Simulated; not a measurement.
# Br6Al2H2, PBE: a self-consistent calculation at fixed positions

Program: an electronic-structure code (development build), plane waves with its own PAW datasets. The cell is a known structure type with other elements put in, at an estimated volume. It was generated, and needn't be a real material.

## Input

Lengths are in Å, energies in eV and positions fractional. Keys for the starting density, mixing and convergence are left out.

```yaml
crystal:
  lattice:
    - [3.255459, 5.638617, 0.0]
    - [-3.255459, 5.638617, 0.0]
    - [0.0, 0.0, 7.501626]
  atoms:
    - { symbol: Br, position: [0.69118, 0.94259, 0.0] }
    - { symbol: Br, position: [0.05741, 0.63377, 0.5] }
    - { symbol: Br, position: [0.36623, 0.69118, 0.0] }
    - { symbol: Br, position: [0.30882, 0.05741, 0.5] }
    - { symbol: Br, position: [0.94259, 0.36623, 0.0] }
    - { symbol: Br, position: [0.63377, 0.30882, 0.5] }
    - { symbol: Al, position: [0.6667, 0.6666, 0.084] }
    - { symbol: Al, position: [0.3334, 0.3333, 0.584] }
    - { symbol: H, position: [0.6667, 0.6666, 0.232] }
    - { symbol: H, position: [0.3334, 0.3333, 0.732] }
kpoints:
  mp_grid: { grid: [3, 3, 3], shift: [0.0, 0.0, 0.0] }
magnetization:
  spin_polarized: false
scf:
  occupations: { method: fermi_dirac, width: 0.093 }
  lower_state_search: "off"
hamiltonian:
  pseudopotentials: { kind: paw }
  xc: pbe
basis:
  ecutwfc: 420
```

## Result

- Free energy: -17797.1536 eV per cell, -1779.7154 eV per atom (its zero depends on the PAW datasets)
- Energy extrapolated to zero smearing: -17796.9856 eV per cell
- Valence electrons: 50
- k-points at the start of the run: 14
- Spin: not polarised

Electrons near each atom are the smooth valence density's integral over a sphere (radii in Å: Br 1.40, Al 1.40, H 0.66). The spheres may overlap, only waves up to 11 Å⁻¹ are summed, and the values aren't ionic charges.

| Atom | Electrons |
|---|---|
| Br 1 | 6.24 |
| Br 2 | 6.24 |
| Br 3 | 6.24 |
| Br 4 | 6.24 |
| Br 5 | 6.24 |
| Br 6 | 6.24 |
| Al 7 | 4.53 |
| Al 8 | 4.53 |
| H 9 | 0.88 |
| H 10 | 0.88 |

Long-wave Fourier components of the smooth valence density, as its integral over the cell times exp(-iG·r), in electrons:

| h k l | d, Å | Re | Im |
|---|---|---|---|
| 1 0 0 | 5.639 | -3.82 | 0.00 |
| 0 1 0 | 5.639 | -3.82 | 0.00 |
| 1 1 0 | 5.639 | -3.82 | 0.00 |
| 0 1 1 | 4.507 | 2.79 | 7.41 |
| 0 1 -1 | 4.507 | -2.79 | 7.41 |
| 1 0 1 | 4.507 | 2.79 | 7.41 |
| 1 0 -1 | 4.507 | -2.79 | 7.41 |
| 1 1 1 | 4.507 | -2.79 | -7.41 |
| 1 1 -1 | 4.507 | 2.79 | -7.41 |
| 0 0 2 | 3.751 | 23.0 | -2.21 |
| 1 -1 0 | 3.256 | -5.72 | 0.00 |
| 2 1 0 | 3.256 | -5.72 | 0.00 |
| 1 2 0 | 3.256 | -5.72 | 0.00 |
| 1 0 2 | 3.123 | -0.19 | 0.68 |

This state isn't known to be the ground state.
